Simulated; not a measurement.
# CaTiO3, RPBE with spin-orbit coupling: a self-consistent calculation at fixed positions

Program: an electronic-structure code (development build), plane waves with its own PAW datasets. The cell matches entry 1011211 of the Crystallography Open Database, at 1.014 times its volume per atom.

## Input

Lengths are in Å, energies in eV and positions fractional. Keys for the starting density, mixing and convergence are left out.

```yaml
crystal:
  lattice:
    - [3.81282168, 0.0, 0.0]
    - [0.0, 3.81282168, 0.0]
    - [0.0, 0.0, 3.81282168]
  atoms:
    - { symbol: Ca, position: [0.0, 0.0, 0.0] }
    - { symbol: Ti, position: [0.5, 0.5, 0.5], spin: 1, spin_axis: [0.0, 0.0, 1.0] }
    - { symbol: O, position: [0.5, 0.5, 0.0] }
    - { symbol: O, position: [0.0, 0.5, 0.5] }
    - { symbol: O, position: [0.5, 0.0, 0.5] }
kpoints:
  mp_grid: { grid: [5, 5, 5], shift: [0.0, 0.0, 0.0] }
magnetization:
  noncollinear: true
  spin_orbit: true
scf:
  occupations: { method: gaussian, width: 0.1666 }
hamiltonian:
  pseudopotentials: { kind: paw_fr }
  xc: rpbe
basis:
  ecutwfc: 420
```

## Result

- Free energy: -6040.4625 eV per cell, -1208.0925 eV per atom (its zero depends on the PAW datasets)
- Energy extrapolated to zero smearing: -6040.4625 eV per cell
- Valence electrons: 40
- k-points at the start of the run: 18
- Spin: spinor wavefunctions, with every site's spin moment under 0.01 μB

Electrons near each atom are the smooth valence density's integral over a sphere (radii in Å: Ca 1.40, Ti 1.40, O 0.95). The spheres may overlap, only waves up to 11 Å⁻¹ are summed, and the values aren't ionic charges.

| Atom | Electrons |
|---|---|
| Ca 1 | 8.37 |
| Ti 2 | 12.54 |
| O 3 | 5.79 |
| O 4 | 5.79 |
| O 5 | 5.79 |

Long-wave Fourier components of the smooth valence density, as its integral over the cell times exp(-iG·r), in electrons:

| h k l | d, Å | Re | Im |
|---|---|---|---|
| 0 0 1 | 3.813 | -6.89 | 0.00 |
| 0 1 0 | 3.813 | -6.89 | 0.00 |
| 1 0 0 | 3.813 | -6.89 | 0.00 |
| 0 1 1 | 2.696 | 7.46 | 0.00 |
| 0 1 -1 | 2.696 | 7.46 | 0.00 |
| 1 0 1 | 2.696 | 7.46 | 0.00 |
| 1 0 -1 | 2.696 | 7.46 | 0.00 |
| 1 1 0 | 2.696 | 7.46 | 0.00 |
| 1 -1 0 | 2.696 | 7.46 | 0.00 |
| 1 1 1 | 2.201 | 9.10 | 0.00 |
| 1 1 -1 | 2.201 | 9.10 | 0.00 |
| 1 -1 1 | 2.201 | 9.10 | 0.00 |
| 1 -1 -1 | 2.201 | 9.10 | 0.00 |
| 0 0 2 | 1.906 | 16.4 | 0.00 |

This state isn't known to be the ground state.
